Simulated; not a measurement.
# Zn2Ba2Si2, PBE: a self-consistent calculation at fixed positions

Program: an electronic-structure code (development build), plane waves with its own PAW datasets. The cell is a known structure type with other elements put in, at an estimated volume. It was generated, and needn't be a real material.

## Input

Lengths are in Å, energies in eV and positions fractional. Keys for the starting density, mixing and convergence are left out.

```yaml
crystal:
  lattice:
    - [4.515883, 0.0, 0.0]
    - [0.0, 4.515883, 0.0]
    - [0.0, 0.0, 7.708145]
  atoms:
    - { symbol: Zn, position: [0.0, 0.0, 0.0] }
    - { symbol: Zn, position: [0.5, 0.5, 0.0] }
    - { symbol: Ba, position: [0.5, 0.0, 0.661] }
    - { symbol: Ba, position: [0.0, 0.5, 0.339] }
    - { symbol: Si, position: [0.5, 0.0, 0.205] }
    - { symbol: Si, position: [0.0, 0.5, 0.795] }
kpoints:
  mp_grid: { grid: [4, 4, 3], shift: [0.0, 0.0, 0.0] }
magnetization:
  spin_polarized: false
scf:
  occupations: { method: gaussian, width: 0.0208 }
  lower_state_search: "off"
hamiltonian:
  pseudopotentials: { kind: paw }
  xc: pbe
basis:
  ecutwfc: 420
```

## Result

- Free energy: -19810.6840 eV per cell, -3301.7807 eV per atom (its zero depends on the PAW datasets)
- Energy extrapolated to zero smearing: -19810.6836 eV per cell
- Valence electrons: 52
- k-points at the start of the run: 12
- Spin: not polarised

Electrons near each atom are the smooth valence density's integral over a sphere (radii in Å: Zn 1.40, Ba 1.40, Si 1.40). The spheres may overlap, only waves up to 11 Å⁻¹ are summed, and the values aren't ionic charges.

| Atom | Electrons |
|---|---|
| Zn 1 | 11.16 |
| Zn 2 | 11.16 |
| Ba 3 | 7.37 |
| Ba 4 | 7.37 |
| Si 5 | 3.11 |
| Si 6 | 3.11 |

Long-wave Fourier components of the smooth valence density, as the integral over the cell of the density times exp(-iG·r), in electrons:

| h k l | d, Å | Re | Im |
|---|---|---|---|
| 0 0 1 | 7.708 | 15.7 | 0.00 |
| 0 1 1 | 3.896 | 0.00 | 4.76 |
| 0 1 -1 | 3.896 | 0.00 | -4.76 |
| 1 0 1 | 3.896 | 0.00 | -4.76 |
| 1 0 -1 | 3.896 | 0.00 | 4.76 |
| 0 0 2 | 3.854 | 11.1 | 0.00 |
| 1 1 0 | 3.193 | 7.23 | 0.00 |
| 1 -1 0 | 3.193 | 7.23 | 0.00 |
| 1 1 1 | 2.950 | 19.8 | 0.00 |
| 1 1 -1 | 2.950 | 19.8 | 0.00 |
| 1 -1 1 | 2.950 | 19.8 | 0.00 |
| 1 -1 -1 | 2.950 | 19.8 | 0.00 |
| 0 1 2 | 2.932 | 0.00 | -6.84 |
| 0 1 -2 | 2.932 | 0.00 | 6.84 |

This state isn't known to be the ground state.
